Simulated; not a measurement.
# Os, PBEsol +U with spin-orbit coupling: a self-consistent calculation at fixed positions

Program: an electronic-structure code (development build), plane waves with its own PAW datasets. The cell is a known structure type with other elements put in, then strained and with its atoms displaced. It was generated, and needn't be a real material.

## Input

Lengths are in Å, energies in eV and positions fractional. Keys for the starting density, mixing and convergence are left out.

```yaml
crystal:
  lattice:
    - [-0.051956, 1.968162, 2.082951]
    - [2.040879, -0.035089, 2.066084]
    - [2.065089, 1.975504, -0.059299]
  atoms:
    - { symbol: Os, position: [0.052155, 0.991911, 0.939567], spin: 2, spin_axis: [0.72245, 0.69111, -0.02075] }
kpoints:
  mp_grid: { grid: [7, 7, 7], shift: [0.5, 0.0, 0.0] }
magnetization:
  noncollinear: true
  spin_orbit: true
scf:
  occupations: { method: fermi_dirac }
hamiltonian:
  pseudopotentials: { kind: paw_fr }
  xc: pbesol
  hubbard:
    projectors: all-electron-ortho-atomic
    sites: [{ species: Os, l: d, u_eff: 1.58 }]
basis:
  ecutwfc: 420
```

## Result

- Free energy: -11277.2372 eV per cell, -11277.2372 eV per atom (its zero depends on the PAW datasets)
- Energy extrapolated to zero smearing: -11277.2187 eV per cell
- Valence electrons: 16
- k-points at the start of the run: 172
- Spin: spinor wavefunctions, with every site's spin moment under 0.01 μB

Electrons near each atom are the smooth valence density's integral over a sphere (radii in Å: Os 1.40). The spheres may overlap, only waves up to 11 Å⁻¹ are summed, and the values aren't ionic charges.

| Atom | Electrons |
|---|---|
| Os 1 | 14.57 |

Eigenvalues of the Hubbard occupation matrices (spin and orbital together):

- Os 1 5d: 0.60 0.60 0.62 0.62 0.64 0.64 0.78 0.78 0.78 0.78

Long-wave Fourier components of the smooth valence density, as its integral over the cell times exp(-iG·r), in electrons:

| h k l | d, Å | Re | Im |
|---|---|---|---|
| 0 0 1 | 2.407 | 6.34 | 2.53 |
| 1 0 0 | 2.396 | 6.43 | -2.19 |
| 0 1 0 | 2.373 | 6.68 | 0.34 |
| 1 1 1 | 2.318 | 6.41 | 0.66 |
| 1 1 0 | 2.103 | 5.32 | -1.51 |
| 0 1 1 | 2.078 | 4.92 | 2.26 |
| 1 0 1 | 1.989 | 5.00 | 0.26 |
| 1 0 -1 | 1.506 | 2.00 | -1.71 |
| 0 1 -1 | 1.460 | 2.28 | -0.78 |
| 1 2 1 | 1.452 | 2.32 | 0.36 |
| 1 -1 0 | 1.447 | 2.18 | -0.87 |
| 2 1 1 | 1.430 | 2.19 | -0.50 |
| 1 1 2 | 1.427 | 1.99 | 1.04 |
| 1 1 -1 | 1.279 | 1.17 | -0.90 |

This state isn't known to be the ground state.
